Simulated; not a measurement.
# LuRu2Si2, PBE: a self-consistent calculation at fixed positions

Program: an electronic-structure code (development build), plane waves with its own PAW datasets. The cell is disordered. It was generated, and needn't be a real material.

## Input

Lengths are in Å, energies in eV and positions fractional. Keys for the starting density, mixing and convergence are left out.

```yaml
crystal:
  lattice:
    - [4.494529, -0.377751, -0.182452]
    - [0.925356, 4.369848, 0.143591]
    - [0.744739, -0.655592, 3.965809]
  atoms:
    - { symbol: Lu, position: [0.55393, 0.59387, 0.175207] }
    - { symbol: Ru, position: [0.055547, 0.771098, 0.788243] }
    - { symbol: Ru, position: [0.152715, 0.235031, 0.481332] }
    - { symbol: Si, position: [0.403398, 0.094096, 0.924964] }
    - { symbol: Si, position: [0.678709, 0.096502, 0.444714] }
kpoints:
  mp_grid: { grid: [4, 4, 5], shift: [0.0, 0.5, 0.0] }
magnetization:
  spin_polarized: false
scf:
  occupations: { method: fermi_dirac }
  lower_state_search: "off"
hamiltonian:
  pseudopotentials: { kind: paw }
  xc: pbe
basis:
  ecutwfc: 420
```

## Result

- Free energy: -27760.1935 eV per cell, -5552.0387 eV per atom (its zero depends on the PAW datasets)
- Energy extrapolated to zero smearing: -27760.1247 eV per cell
- Valence electrons: 65
- k-points at the start of the run: 40
- Spin: not polarised

Electrons near each atom are the smooth valence density's integral over a sphere (radii in Å: Lu 1.40, Ru 1.40, Si 1.40). The spheres may overlap, only waves up to 11 Å⁻¹ are summed, and the values aren't ionic charges.

| Atom | Electrons |
|---|---|
| Lu 1 | 23.27 |
| Ru 2 | 15.22 |
| Ru 3 | 15.62 |
| Si 4 | 4.23 |
| Si 5 | 4.10 |

Long-wave Fourier components of the smooth valence density, as its integral over the cell times exp(-iG·r), in electrons:

| h k l | d, Å | Re | Im |
|---|---|---|---|
| 1 0 0 | 4.416 | -3.27 | -7.03 |
| 0 1 0 | 4.409 | -10.5 | 8.86 |
| 0 0 1 | 4.014 | -0.17 | -7.28 |
| 1 1 0 | 3.362 | 6.57 | -10.7 |
| 1 0 1 | 3.256 | -3.15 | 32.0 |
| 0 1 -1 | 3.144 | -5.25 | 2.43 |
| 1 -1 0 | 2.923 | 21.3 | -0.83 |
| 0 1 1 | 2.819 | -8.38 | 28.9 |
| 1 0 -1 | 2.749 | -17.7 | -13.2 |
| 1 1 1 | 2.636 | -8.05 | -3.43 |
| 1 -1 1 | 2.602 | 11.8 | -21.1 |
| 1 1 -1 | 2.522 | 28.8 | 4.84 |
| 2 0 0 | 2.208 | 13.5 | -19.1 |
| 0 2 0 | 2.204 | -7.81 | -12.5 |

This state isn't known to be the ground state.
